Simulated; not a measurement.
# SrO3Ni, a composed functional: a self-consistent calculation at fixed positions

Program: an electronic-structure code (development build), plane waves with its own PAW datasets. The cell is a known structure type with other elements put in, at an estimated volume. It was generated, and needn't be a real material.

## Input

Lengths are in Å, energies in eV and positions fractional. Keys for the starting density, mixing and convergence are left out.

```yaml
crystal:
  lattice:
    - [3.859162, 0.0, 0.0]
    - [0.0, 3.859162, 0.0]
    - [0.0, 0.0, 3.859162]
  atoms:
    - { symbol: Sr, position: [0.5, 0.5, 0.5] }
    - { symbol: O, position: [0.5, 0.0, 0.0] }
    - { symbol: O, position: [0.0, 0.5, 0.0] }
    - { symbol: O, position: [0.0, 0.0, 0.5] }
    - { symbol: Ni, position: [0.0, 0.0, 0.0] }
kpoints:
  mp_grid: { grid: [3, 3, 3], shift: [0, 0, 0] }
magnetization:
  spin_polarized: false
scf:
  occupations: { method: fermi_dirac }
hamiltonian:
  pseudopotentials: { kind: paw }
  xc:
    exchange: pbe
    correlation: pbe
    exx: { coeff: 0.132, omega: 0.176 }
basis:
  ecutwfc: 420
```

## Result

The hybrid ran on the mesh above. Its free energy and density were then corrected to a 5×5×5 mesh, by adding the change that a PBE run showed between the two meshes.

- Free energy: -11085.5374 eV per cell, -2217.1075 eV per atom (its zero depends on the PAW datasets)
- Valence electrons: 46
- k-points at the start of the run: 4
- Spin: not polarised

Electrons near each atom are the smooth valence density's integral over a sphere (radii in Å: Sr 1.40, O 0.95, Ni 1.38). The spheres may overlap, only waves up to 11 Å⁻¹ are summed, and the values aren't ionic charges.

| Atom | Electrons |
|---|---|
| Sr 1 | 7.99 |
| O 2 | 5.63 |
| O 3 | 5.63 |
| O 4 | 5.63 |
| Ni 5 | 18.43 |

Long-wave Fourier components of the smooth valence density, as the integral over the cell of the density times exp(-iG·r), in electrons:

| h k l | d, Å | Re | Im |
|---|---|---|---|
| 0 0 1 | 3.859 | 13.8 | 0.00 |
| 0 1 0 | 3.859 | 13.8 | 0.00 |
| 1 0 0 | 3.859 | 13.8 | 0.00 |
| 0 1 1 | 2.729 | 12.6 | 0.00 |
| 0 1 -1 | 2.729 | 12.6 | 0.00 |
| 1 0 1 | 2.729 | 12.6 | 0.00 |
| 1 0 -1 | 2.729 | 12.6 | 0.00 |
| 1 1 0 | 2.729 | 12.6 | 0.00 |
| 1 -1 0 | 2.729 | 12.6 | 0.00 |
| 1 1 1 | 2.228 | -1.96 | 0.00 |
| 1 1 -1 | 2.228 | -1.96 | 0.00 |
| 1 -1 1 | 2.228 | -1.96 | 0.00 |
| 1 -1 -1 | 2.228 | -1.96 | 0.00 |
| 0 0 2 | 1.930 | 20.7 | 0.00 |

This state isn't known to be the ground state. Spin polarisation was switched off, and a magnetic state may lie much lower.
